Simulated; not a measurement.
# EuF6BiCs2, PBE +U: a self-consistent calculation at fixed positions

Program: an electronic-structure code (development build), plane waves with its own PAW datasets. The cell is a known structure type with other elements put in, at an estimated volume. It was generated, and needn't be a real material.

## Input

Lengths are in Å, energies in eV and positions fractional. Keys for the starting density, mixing and convergence are left out.

```yaml
crystal:
  lattice:
    - [0.0, 4.83479398, 4.83479398]
    - [4.83479398, 0.0, 4.83479398]
    - [4.83479398, 4.83479398, 0.0]
  atoms:
    - { symbol: Eu, position: [0.5, 0.5, 0.5] }
    - { symbol: F, position: [0.77, 0.23, 0.23] }
    - { symbol: F, position: [0.23, 0.77, 0.23] }
    - { symbol: F, position: [0.23, 0.77, 0.77] }
    - { symbol: F, position: [0.77, 0.23, 0.77] }
    - { symbol: F, position: [0.23, 0.23, 0.77] }
    - { symbol: F, position: [0.77, 0.77, 0.23] }
    - { symbol: Bi, position: [0.0, 0.0, 0.0] }
    - { symbol: Cs, position: [0.25, 0.25, 0.25] }
    - { symbol: Cs, position: [0.75, 0.75, 0.75] }
kpoints:
  mp_grid: { grid: [3, 3, 3], shift: [0.0, 0.0, 0.0] }
magnetization:
  spin_polarized: true
scf:
  occupations: { method: cold, width: 0.2221 }
hamiltonian:
  pseudopotentials: { kind: paw }
  xc: pbe
  hubbard:
    projectors: all-electron-ortho-atomic
    sites: [{ species: Eu, l: f, u_eff: 2.85 }]
basis:
  ecutwfc: 420
```

## Result

- Free energy: -37363.4523 eV per cell, -3736.3452 eV per atom (its zero depends on the PAW datasets)
- Energy extrapolated to zero smearing: -37363.4529 eV per cell
- Valence electrons: 92
- k-points at the start of the run: 4
- Spin: collinear
- Total spin moment of the cell: about 7.2 μB

Electrons near each atom are the smooth valence density's integral over a sphere (radii in Å: Eu 1.40, F 0.96, Bi 1.40, Cs 1.40). The spheres may overlap, only waves up to 11 Å⁻¹ are summed, and the values aren't ionic charges. The spin moments are the program's own, from other spheres that don't overlap.

| Atom | Electrons | Spin moment, μB |
|---|---|---|
| Eu 1 | 14.77 | 6.81 |
| F 2 | 6.69 | 0.00 |
| F 3 | 6.69 | 0.00 |
| F 4 | 6.69 | 0.00 |
| F 5 | 6.69 | 0.00 |
| F 6 | 6.69 | 0.00 |
| F 7 | 6.69 | 0.00 |
| Bi 8 | 12.77 | 0.01 |
| Cs 9 | 6.68 | 0.01 |
| Cs 10 | 6.68 | 0.01 |

Eigenvalues of the Hubbard occupation matrices (spin up; spin down):

- Eu 1 4f: 1.00 1.00 1.00 1.00 1.00 1.00 1.00; 0.00 0.00 0.00 0.00 0.00 0.00 0.00

Long-wave Fourier components of the smooth valence density, as its integral over the cell times exp(-iG·r), in electrons:

| h k l | d, Å | Re | Im |
|---|---|---|---|
| 0 0 1 | 5.583 | 3.00 | 0.00 |
| 0 1 0 | 5.583 | 3.00 | 0.00 |
| 1 0 0 | 5.583 | 3.00 | 0.00 |
| 1 1 1 | 5.583 | 3.00 | 0.00 |
| 0 1 1 | 4.835 | 26.4 | 0.00 |
| 1 0 1 | 4.835 | 26.4 | 0.00 |
| 1 1 0 | 4.835 | 26.4 | 0.00 |
| 1 2 1 | 3.419 | 16.2 | 0.00 |
| 2 1 1 | 3.419 | 16.2 | 0.00 |
| 0 1 -1 | 3.419 | 16.2 | 0.00 |
| 1 0 -1 | 3.419 | 16.2 | 0.00 |
| 1 1 2 | 3.419 | 16.2 | 0.00 |
| 1 -1 0 | 3.419 | 16.2 | 0.00 |
| 0 1 2 | 2.916 | -3.27 | 0.00 |

This state isn't known to be the ground state.
